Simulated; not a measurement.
# C2PH5, B3LYP5: a self-consistent calculation at fixed positions

Program: an electronic-structure code (development build), plane waves with its own PAW datasets. The system is an isolated atom, molecule or cluster in a periodic box.

## Input

Lengths are in Å, energies in eV and positions fractional. Keys for the starting density, mixing and convergence are left out.

```yaml
crystal:
  lattice:
    - [13.662658, 0.0, 0.0]
    - [0.0, 13.581213, 0.0]
    - [0.0, 0.0, 12.553537]
  atoms:
    - { symbol: C, position: [0.43010539, 0.425993492, 0.522553843] }
    - { symbol: P, position: [0.464635841, 0.528583987, 0.442530518] }
    - { symbol: C, position: [0.571363846, 0.556242164, 0.445606697] }
    - { symbol: H, position: [0.48274484, 0.372121211, 0.536564499] }
    - { symbol: H, position: [0.390653473, 0.439322226, 0.597415658] }
    - { symbol: H, position: [0.369902958, 0.372879087, 0.483834971] }
    - { symbol: H, position: [0.598315557, 0.627878789, 0.402584342] }
    - { symbol: H, position: [0.630097042, 0.521332687, 0.488189885] }
kpoints:
  mp_grid: { grid: [1, 1, 1], shift: [0, 0, 0] }
magnetization:
  spin_polarized: false
scf:
  occupations: { method: fermi_dirac }
hamiltonian:
  pseudopotentials: { kind: paw }
  xc: b3lyp5
basis:
  ecutwfc: 420
```

## Result

- Free energy: -1340.3878 eV per cell, -167.5485 eV per atom (its zero depends on the PAW datasets)
- Valence electrons: 18
- k-points at the start of the run: 1
- Spin: not polarised

Electrons near each atom are the smooth valence density's integral over a sphere (radii in Å: C 1.06, P 1.39, H 0.66). The spheres may overlap, only waves up to 11 Å⁻¹ are summed, and the values aren't ionic charges.

| Atom | Electrons |
|---|---|
| C 1 | 4.53 |
| P 2 | 5.63 |
| C 3 | 4.50 |
| H 4 | 0.94 |
| H 5 | 0.85 |
| H 6 | 0.76 |
| H 7 | 0.77 |
| H 8 | 0.89 |

Long-wave Fourier components of the smooth valence density, as the integral over the cell of the density times exp(-iG·r), in electrons:

| h k l | d, Å | Re | Im |
|---|---|---|---|
| 1 0 0 | 13.663 | -15.6 | -1.22 |
| 0 1 0 | 13.581 | -15.7 | -0.39 |
| 0 0 1 | 12.553 | -16.4 | -2.45 |
| 1 1 0 | 9.632 | 11.3 | 1.23 |
| 1 -1 0 | 9.632 | 16.0 | 0.67 |
| 1 0 1 | 9.244 | 15.2 | 3.32 |
| 1 0 -1 | 9.244 | 13.1 | -1.03 |
| 0 1 1 | 9.219 | 16.0 | 2.78 |
| 0 1 -1 | 9.219 | 12.6 | -1.65 |
| 1 1 1 | 7.642 | -12.6 | -3.18 |
| 1 1 -1 | 7.642 | -7.93 | 0.57 |
| 1 -1 1 | 7.642 | -14.0 | -2.55 |
| 1 -1 -1 | 7.642 | -15.1 | 1.67 |
| 2 0 0 | 6.831 | 9.55 | 2.00 |

This state isn't known to be the ground state.
